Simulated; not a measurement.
# Rb3Ge2S6, a composed functional: a self-consistent calculation at fixed positions

Program: an electronic-structure code (development build), plane waves with its own PAW datasets. The cell is a crystal's, with a point defect. It was generated, and needn't be a real material.

## Input

Lengths are in Å, energies in eV and positions fractional. Keys for the starting density, mixing and convergence are left out.

```yaml
crystal:
  lattice:
    - [0.003372, 6.80336, 0.022578]
    - [6.624369, -3.398397, 0.020873]
    - [1.125857, 3.376477, -7.766101]
  atoms:
    - { symbol: Rb, position: [0.902992, 0.574188, 0.77383] }
    - { symbol: Rb, position: [0.262951, 0.152887, 0.644825] }
    - { symbol: Rb, position: [0.772114, 0.797236, 0.346242] }
    - { symbol: Ge, position: [0.477807, 0.084367, 0.183688] }
    - { symbol: Ge, position: [0.537771, 0.941377, 0.863769] }
    - { symbol: S, position: [0.740551, 0.044064, 0.01935] }
    - { symbol: S, position: [0.241451, 0.978175, 0.029578] }
    - { symbol: S, position: [0.612212, 0.383088, 0.224093] }
    - { symbol: S, position: [0.385811, 0.597773, 0.769859] }
    - { symbol: S, position: [0.196493, 0.868823, 0.407404] }
    - { symbol: S, position: [0.782581, 0.154762, 0.572921] }
kpoints:
  mp_grid: { grid: [3, 3, 3], shift: [0.0, 0.5, 0.5] }
magnetization:
  spin_polarized: false
scf:
  occupations: { method: methfessel_paxton, width: 0.1416 }
  lower_state_search: "off"
hamiltonian:
  pseudopotentials: { kind: paw }
  xc: { exchange: pbe, correlation: pbe }
basis:
  ecutwfc: 420
```

## Result

- Free energy: -23808.5962 eV per cell, -2164.4178 eV per atom (its zero depends on the PAW datasets)
- Energy extrapolated to zero smearing: -23808.5922 eV per cell
- Valence electrons: 91
- k-points at the start of the run: 14
- Spin: not polarised

Electrons near each atom are the smooth valence density's integral over a sphere (radii in Å: Rb 1.40, Ge 1.40, S 1.32). The spheres may overlap, only waves up to 11 Å⁻¹ are summed, and the values aren't ionic charges.

| Atom | Electrons |
|---|---|
| Rb 1 | 7.46 |
| Rb 2 | 7.50 |
| Rb 3 | 7.51 |
| Ge 4 | 14.07 |
| Ge 5 | 13.28 |
| S 6 | 5.80 |
| S 7 | 5.54 |
| S 8 | 5.45 |
| S 9 | 5.13 |
| S 10 | 5.41 |
| S 11 | 5.11 |

Long-wave Fourier components of the smooth valence density, as its integral over the cell times exp(-iG·r), in electrons:

| h k l | d, Å | Re | Im |
|---|---|---|---|
| 0 0 1 | 7.783 | 8.38 | 3.05 |
| 0 1 0 | 6.562 | 30.6 | 0.77 |
| 1 -1 0 | 5.764 | -16.7 | -11.3 |
| 1 0 1 | 5.748 | -10.6 | 7.78 |
| 1 0 0 | 5.528 | -22.7 | 4.99 |
| 1 -1 1 | 5.500 | -30.2 | -0.23 |
| 0 1 1 | 5.398 | 5.52 | -7.57 |
| 0 1 -1 | 4.707 | 13.9 | 7.57 |
| 1 -1 -1 | 4.077 | 0.45 | 4.67 |
| 1 0 2 | 4.054 | 3.05 | -1.17 |
| 0 0 2 | 3.891 | -13.5 | 2.04 |
| 1 0 -1 | 3.829 | -16.4 | -3.33 |
| 1 -1 2 | 3.806 | -9.60 | 7.58 |
| 1 1 1 | 3.678 | -1.85 | -3.22 |

This state isn't known to be the ground state.
